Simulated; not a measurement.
# Ga5UNi, r2SCAN: a self-consistent calculation at fixed positions

Program: an electronic-structure code (development build), plane waves with its own PAW datasets. The cell matches entry 1527880 of the Crystallography Open Database, at 1.016 times its volume per atom.

## Input

Lengths are in Å, energies in eV and positions fractional. Keys for the starting density, mixing and convergence are left out.

```yaml
crystal:
  lattice:
    - [4.25281995, 0.0, 0.0]
    - [0.0, 4.25281995, 0.0]
    - [0.0, 0.0, 6.80893462]
  atoms:
    - { symbol: Ga, position: [0.0, 0.5, 0.3129] }
    - { symbol: Ga, position: [0.5, 0.0, 0.3129] }
    - { symbol: Ga, position: [0.0, 0.5, 0.6871] }
    - { symbol: Ga, position: [0.5, 0.0, 0.6871] }
    - { symbol: Ga, position: [0.5, 0.5, 0.0] }
    - { symbol: U, position: [0.0, 0.0, 0.0], spin: 2.0 }
    - { symbol: Ni, position: [0.0, 0.0, 0.5], spin: 2.0 }
kpoints:
  mp_grid: { grid: [4, 4, 3], shift: [0.5, 0.5, 0.0] }
magnetization:
  spin_polarized: true
scf:
  occupations: { method: fermi_dirac }
hamiltonian:
  pseudopotentials: { kind: paw }
  xc: r2scan
basis:
  ecutwfc: 500
```

## Result

- Free energy: -38898.4463 eV per cell, -5556.9209 eV per atom (its zero depends on the PAW datasets)
- Energy extrapolated to zero smearing: -38898.3884 eV per cell
- Valence electrons: 97
- k-points at the start of the run: 6
- Spin: collinear
- Total spin moment of the cell: about 2.4 μB

Electrons near each atom are the smooth valence density's integral over a sphere (radii in Å: Ga 1.40, U 1.40, Ni 1.38). The spheres may overlap, only waves up to 11 Å⁻¹ are summed, and the values aren't ionic charges. The spin moments are the program's own, from other spheres that don't overlap.

| Atom | Electrons | Spin moment, μB |
|---|---|---|
| Ga 1 | 12.17 | -0.01 |
| Ga 2 | 12.17 | -0.01 |
| Ga 3 | 12.17 | -0.01 |
| Ga 4 | 12.17 | -0.01 |
| Ga 5 | 12.01 | 0.04 |
| U 6 | 10.93 | 2.14 |
| Ni 7 | 18.04 | 0.01 |

Long-wave Fourier components of the smooth valence density, as the integral over the cell of the density times exp(-iG·r), in electrons:

| h k l | d, Å | Re | Im |
|---|---|---|---|
| 0 0 1 | 6.809 | -11.9 | 0.00 |
| 0 1 0 | 4.253 | 13.5 | 0.00 |
| 1 0 0 | 4.253 | 13.5 | 0.00 |
| 0 1 1 | 3.607 | -17.7 | 0.00 |
| 0 1 -1 | 3.607 | -17.7 | 0.00 |
| 1 0 1 | 3.607 | -17.7 | 0.00 |
| 1 0 -1 | 3.607 | -17.7 | 0.00 |
| 0 0 2 | 3.405 | 3.51 | 0.00 |
| 1 1 0 | 3.007 | -8.26 | 0.00 |
| 1 -1 0 | 3.007 | -8.26 | 0.00 |
| 1 1 1 | 2.751 | 13.5 | 0.00 |
| 1 1 -1 | 2.751 | 13.5 | 0.00 |
| 1 -1 1 | 2.751 | 13.5 | 0.00 |
| 1 -1 -1 | 2.751 | 13.5 | 0.00 |

This state isn't known to be the ground state. An open f shell has many self-consistent states, and a run often ends in a higher one.
